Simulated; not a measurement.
# Ge4Cu2Fe4, PBE: a self-consistent calculation at fixed positions

Program: an electronic-structure code (development build), plane waves with its own PAW datasets. The cell is a slab in vacuum. It was generated, and needn't be a real material.

## Input

Lengths are in Å, energies in eV and positions fractional. Keys for the starting density, mixing and convergence are left out.

```yaml
crystal:
  lattice:
    - [5.092368, 0.0, 0.0]
    - [0.149933, -6.86108, 0.0]
    - [0.0, 0.0, 19.3085071]
  atoms:
    - { symbol: Ge, position: [0.234858, 0.836589, 0.55482408] }
    - { symbol: Ge, position: [0.81776, 0.240864, 0.55977953] }
    - { symbol: Cu, position: [0.981603, 0.964908, 0.44022047] }
    - { symbol: Cu, position: [0.449862, 0.037162, 0.44762866] }
    - { symbol: Fe, position: [0.206377, 0.164151, 0.54619271] }
    - { symbol: Fe, position: [0.771182, 0.925259, 0.53274476] }
    - { symbol: Fe, position: [0.014516, 0.476842, 0.55621751] }
    - { symbol: Fe, position: [0.462849, 0.522149, 0.55254682] }
    - { symbol: Ge, position: [0.25491, 0.364428, 0.45300191] }
    - { symbol: Ge, position: [0.731088, 0.648568, 0.45095186] }
kpoints:
  mp_grid: { grid: [4, 3, 1], shift: [0.5, 0.5, 0.0] }
magnetization:
  spin_polarized: false
scf:
  occupations: { method: cold, width: 0.0214 }
  lower_state_search: "off"
hamiltonian:
  pseudopotentials: { kind: paw }
  xc: pbe
efield:
  axis: 3
  dipole_correction: true
basis:
  ecutwfc: 420
```

## Result

- Free energy: -48342.2405 eV per cell, -4834.2240 eV per atom (its zero depends on the PAW datasets)
- Energy extrapolated to zero smearing: -48342.2396 eV per cell
- Valence electrons: 158
- k-points at the start of the run: 6
- Spin: not polarised

Electrons near each atom are the smooth valence density's integral over a sphere (radii in Å: Ge 1.40, Cu 1.40, Fe 1.40). The spheres may overlap, only waves up to 11 Å⁻¹ are summed, and the values aren't ionic charges.

| Atom | Electrons |
|---|---|
| Ge 1 | 13.02 |
| Ge 2 | 14.02 |
| Cu 3 | 18.66 |
| Cu 4 | 18.53 |
| Fe 5 | 16.30 |
| Fe 6 | 15.99 |
| Fe 7 | 16.29 |
| Fe 8 | 15.67 |
| Ge 9 | 12.99 |
| Ge 10 | 12.73 |

Long-wave Fourier components of the smooth valence density, as its integral over the cell times exp(-iG·r), in electrons:

| h k l | d, Å | Re | Im |
|---|---|---|---|
| 0 0 1 | 19.308 | -148 | 6.93 |
| 0 0 2 | 9.654 | 121 | -12.7 |
| 0 1 0 | 6.861 | 17.6 | -7.60 |
| 0 1 1 | 6.465 | -13.0 | -2.62 |
| 0 1 -1 | 6.465 | -20.5 | 16.6 |
| 0 0 3 | 6.436 | -81.9 | 16.5 |
| 0 1 2 | 5.593 | 7.74 | 12.1 |
| 0 1 -2 | 5.593 | 21.2 | -22.7 |
| 1 0 0 | 5.091 | 11.1 | -8.57 |
| 1 0 1 | 4.923 | -8.34 | 11.6 |
| 1 0 -1 | 4.923 | -11.7 | 4.30 |
| 0 0 4 | 4.827 | 37.8 | -18.1 |
| 0 1 3 | 4.694 | -2.58 | -19.0 |
| 0 1 -3 | 4.694 | -19.3 | 24.7 |

This state isn't known to be the ground state.
